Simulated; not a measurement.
# Ge2Mn6C2, r2SCAN: a self-consistent calculation at fixed positions

Program: an electronic-structure code (development build), plane waves with its own PAW datasets. The cell is a slab in vacuum. It was generated, and needn't be a real material.

## Input

Lengths are in Å, energies in eV and positions fractional. Keys for the starting density, mixing and convergence are left out.

```yaml
crystal:
  lattice:
    - [5.577392, 0.0, 0.0]
    - [0.70951, 5.642247, 0.0]
    - [0.0, 0.0, 11.464972]
  atoms:
    - { symbol: Ge, position: [0.65359, 0.844757, 0.091311], spin: 0.0 }
    - { symbol: Ge, position: [0.148189, 0.362531, 0.052938], spin: 0.0 }
    - { symbol: Mn, position: [0.335984, 0.624984, 0.199732], spin: 4.5 }
    - { symbol: Mn, position: [0.12655, 0.906784, 0.068869], spin: -4.5 }
    - { symbol: Mn, position: [0.888631, 0.058887, 0.246745], spin: 4.5 }
    - { symbol: Mn, position: [0.693987, 0.293659, 0.048584], spin: -4.5 }
    - { symbol: C, position: [0.61942, 0.339086, 0.219812], spin: 0.0 }
    - { symbol: C, position: [0.107742, 0.829868, 0.209672], spin: 0.0 }
    - { symbol: Mn, position: [0.835565, 0.581065, 0.221711], spin: 4.5 }
    - { symbol: Mn, position: [0.374937, 0.104624, 0.233968], spin: -4.5 }
kpoints:
  mp_grid: { grid: [3, 3, 1], shift: [0.5, 0.5, 0.0] }
magnetization:
  spin_polarized: true
scf:
  occupations: { method: gaussian, width: 0.0792 }
hamiltonian:
  pseudopotentials: { kind: paw }
  xc: r2scan
basis:
  ecutwfc: 500
```

## Result

- Free energy: -32525.8047 eV per cell, -3252.5805 eV per atom (its zero depends on the PAW datasets)
- Energy extrapolated to zero smearing: -32525.8009 eV per cell
- Valence electrons: 126
- k-points at the start of the run: 5
- Spin: collinear
- Total spin moment of the cell: about -1.8 μB

Electrons near each atom are the smooth valence density's integral over a sphere (radii in Å: Ge 1.40, Mn 1.40, C 1.06). The spheres may overlap, only waves up to 11 Å⁻¹ are summed, and the values aren't ionic charges. The spin moments are the program's own, from other spheres that don't overlap.

| Atom | Electrons | Spin moment, μB |
|---|---|---|
| Ge 1 | 13.21 | 0.06 |
| Ge 2 | 12.94 | 0.05 |
| Mn 3 | 15.36 | 2.08 |
| Mn 4 | 14.98 | 2.66 |
| Mn 5 | 15.01 | 2.64 |
| Mn 6 | 14.23 | -3.48 |
| C 7 | 3.93 | 0.16 |
| C 8 | 4.83 | -0.16 |
| Mn 9 | 14.65 | -3.00 |
| Mn 10 | 14.34 | -3.41 |

Long-wave Fourier components of the smooth valence density, as its integral over the cell times exp(-iG·r), in electrons:

| h k l | d, Å | Re | Im |
|---|---|---|---|
| 0 0 1 | 11.465 | 61.8 | -87.0 |
| 0 0 2 | 5.732 | -21.6 | -55.7 |
| 0 1 0 | 5.642 | 8.01 | -1.51 |
| 1 0 0 | 5.534 | 5.94 | 2.56 |
| 0 1 1 | 5.062 | 5.38 | -9.12 |
| 0 1 -1 | 5.062 | -2.85 | 4.43 |
| 1 0 1 | 4.984 | 5.45 | -2.17 |
| 1 0 -1 | 4.984 | 1.75 | 2.18 |
| 1 1 0 | 4.223 | 7.87 | 0.27 |
| 0 1 2 | 4.021 | 4.48 | -9.68 |
| 0 1 -2 | 4.021 | -10.3 | -7.89 |
| 1 0 2 | 3.981 | 1.78 | -0.56 |
| 1 0 -2 | 3.981 | 4.28 | -0.78 |
| 1 1 1 | 3.963 | 4.38 | -5.50 |

This state isn't known to be the ground state.
